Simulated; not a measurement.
# Cd6Tm2, a composed functional: a self-consistent calculation at fixed positions

Program: an electronic-structure code (development build), plane waves with its own PAW datasets. The cell is disordered. It was generated, and needn't be a real material.

## Input

Lengths are in Å, energies in eV and positions fractional. Keys for the starting density, mixing and convergence are left out.

```yaml
crystal:
  lattice:
    - [5.37541, -0.300515, 0.342913]
    - [-1.460105, 7.164037, 0.842739]
    - [0.602572, -0.242322, 4.83164]
  atoms:
    - { symbol: Cd, position: [0.459367, 0.157425, 0.5145] }
    - { symbol: Cd, position: [0.057058, 0.73359, 0.721968] }
    - { symbol: Cd, position: [0.417947, 0.939535, 0.984343] }
    - { symbol: Cd, position: [0.372086, 0.569134, 0.961425] }
    - { symbol: Cd, position: [0.221599, 0.440397, 0.498339] }
    - { symbol: Cd, position: [0.088985, 0.143912, 0.19937] }
    - { symbol: Tm, position: [0.648747, 0.808166, 0.433732] }
    - { symbol: Tm, position: [0.746722, 0.334309, 0.947587] }
kpoints:
  mp_grid: { grid: [4, 3, 4], shift: [0.0, 0.5, 0.0] }
magnetization:
  spin_polarized: false
scf:
  occupations: { method: gaussian, width: 0.1195 }
  lower_state_search: "off"
hamiltonian:
  pseudopotentials: { kind: paw }
  xc: { exchange: { slater: 0.56, rpw86: 0.44 }, correlation: pbe }
basis:
  ecutwfc: 420
```

## Result

- Free energy: -74544.2438 eV per cell, -9318.0305 eV per atom (its zero depends on the PAW datasets)
- Energy extrapolated to zero smearing: -74544.1236 eV per cell
- Valence electrons: 166
- k-points at the start of the run: 26
- Spin: not polarised

Electrons near each atom are the smooth valence density's integral over a sphere (radii in Å: Cd 1.40, Tm 1.40). The spheres may overlap, only waves up to 11 Å⁻¹ are summed, and the values aren't ionic charges.

| Atom | Electrons |
|---|---|
| Cd 1 | 18.94 |
| Cd 2 | 18.90 |
| Cd 3 | 19.02 |
| Cd 4 | 19.02 |
| Cd 5 | 19.03 |
| Cd 6 | 18.89 |
| Tm 7 | 20.95 |
| Tm 8 | 20.94 |

Long-wave Fourier components of the smooth valence density, as its integral over the cell times exp(-iG·r), in electrons:

| h k l | d, Å | Re | Im |
|---|---|---|---|
| 0 1 0 | 7.106 | -0.22 | -2.22 |
| 1 0 0 | 5.119 | -21.9 | -21.7 |
| 1 -1 0 | 4.777 | -11.0 | 11.0 |
| 0 0 1 | 4.767 | 2.42 | 6.11 |
| 0 1 1 | 4.137 | -21.1 | -23.5 |
| 1 0 1 | 3.912 | 0.39 | 3.57 |
| 0 1 -1 | 3.802 | 11.6 | 11.4 |
| 1 1 0 | 3.724 | -10.7 | 3.15 |
| 1 -1 1 | 3.618 | 0.14 | -36.0 |
| 0 2 0 | 3.553 | -13.9 | 4.28 |
| 1 -2 0 | 3.350 | 12.1 | -24.1 |
| 1 1 1 | 3.264 | 23.0 | -23.4 |
| 1 0 -1 | 3.179 | -1.63 | 1.96 |
| 1 -1 -1 | 3.174 | -46.9 | 20.7 |

This state isn't known to be the ground state.
